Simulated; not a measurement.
# Ca2Sb2Cu2, r2SCANh: a self-consistent calculation at fixed positions

Program: an electronic-structure code (development build), plane waves with its own PAW datasets. The cell is strained, with displaced atoms. It was generated, and needn't be a real material.

## Input

Lengths are in Å, energies in eV and positions fractional. Keys for the starting density, mixing and convergence are left out.

```yaml
crystal:
  lattice:
    - [4.523004, -0.219305, 0.095191]
    - [-2.451426, 3.721936, -0.030938]
    - [0.174215, 0.035203, 7.956839]
  atoms:
    - { symbol: Ca, position: [0.001077, 0.996311, 0.999828] }
    - { symbol: Ca, position: [0.003097, 0.993448, 0.493156] }
    - { symbol: Sb, position: [0.333743, 0.657367, 0.74708] }
    - { symbol: Sb, position: [0.665163, 0.32127, 0.251608] }
    - { symbol: Cu, position: [0.330561, 0.67285, 0.248036], spin: 1.0 }
    - { symbol: Cu, position: [0.652254, 0.333057, 0.750424], spin: 1.0 }
kpoints:
  mp_grid: { grid: [3, 3, 1], shift: [0, 0, 0] }
magnetization:
  spin_polarized: true
scf:
  occupations: { method: fermi_dirac }
hamiltonian:
  pseudopotentials: { kind: paw }
  xc: r2scanh
basis:
  ecutwfc: 500
```

## Result

The hybrid ran on the mesh above. Its free energy and density were then corrected to a 5×5×3 mesh, by adding the change that an r2SCAN run showed between the two meshes.

- Free energy: -29906.2547 eV per cell, -4984.3758 eV per atom (its zero depends on the PAW datasets)
- Valence electrons: 88
- k-points at the start of the run: 5
- Spin: collinear
- Total spin moment of the cell: about 0.2 μB

Electrons near each atom are the smooth valence density's integral over a sphere (radii in Å: Ca 1.40, Sb 1.40, Cu 1.40). The spheres may overlap, only waves up to 11 Å⁻¹ are summed, and the values aren't ionic charges. The spin moments are the program's own, from other spheres that don't overlap.

| Atom | Electrons | Spin moment, μB |
|---|---|---|
| Ca 1 | 8.45 | 0.02 |
| Ca 2 | 8.48 | 0.02 |
| Sb 3 | 13.42 | 0.00 |
| Sb 4 | 13.45 | 0.00 |
| Cu 5 | 18.78 | 0.01 |
| Cu 6 | 18.70 | 0.01 |

Long-wave Fourier components of the smooth valence density, as the integral over the cell of the density times exp(-iG·r), in electrons:

| h k l | d, Å | Re | Im |
|---|---|---|---|
| 0 0 1 | 7.951 | -0.11 | -0.37 |
| 1 -1 0 | 4.003 | -13.1 | -1.07 |
| 0 0 2 | 3.975 | -40.6 | 0.12 |
| 1 0 0 | 3.654 | -14.3 | -1.11 |
| 1 -1 1 | 3.622 | 9.62 | 3.12 |
| 0 1 0 | 3.599 | -12.5 | 0.01 |
| 1 -1 -1 | 3.530 | -9.66 | -2.60 |
| 1 0 1 | 3.374 | -9.00 | -1.59 |
| 0 1 1 | 3.294 | 9.96 | -1.91 |
| 1 0 -1 | 3.269 | 9.18 | 1.59 |
| 0 1 -1 | 3.264 | -9.92 | 1.83 |
| 1 -1 2 | 2.867 | 34.0 | 0.68 |
| 1 -1 -2 | 2.777 | 31.6 | -0.65 |
| 1 0 2 | 2.748 | 32.8 | 1.33 |

This state isn't known to be the ground state. The atoms' spin moments are those before the correction to the finer mesh.
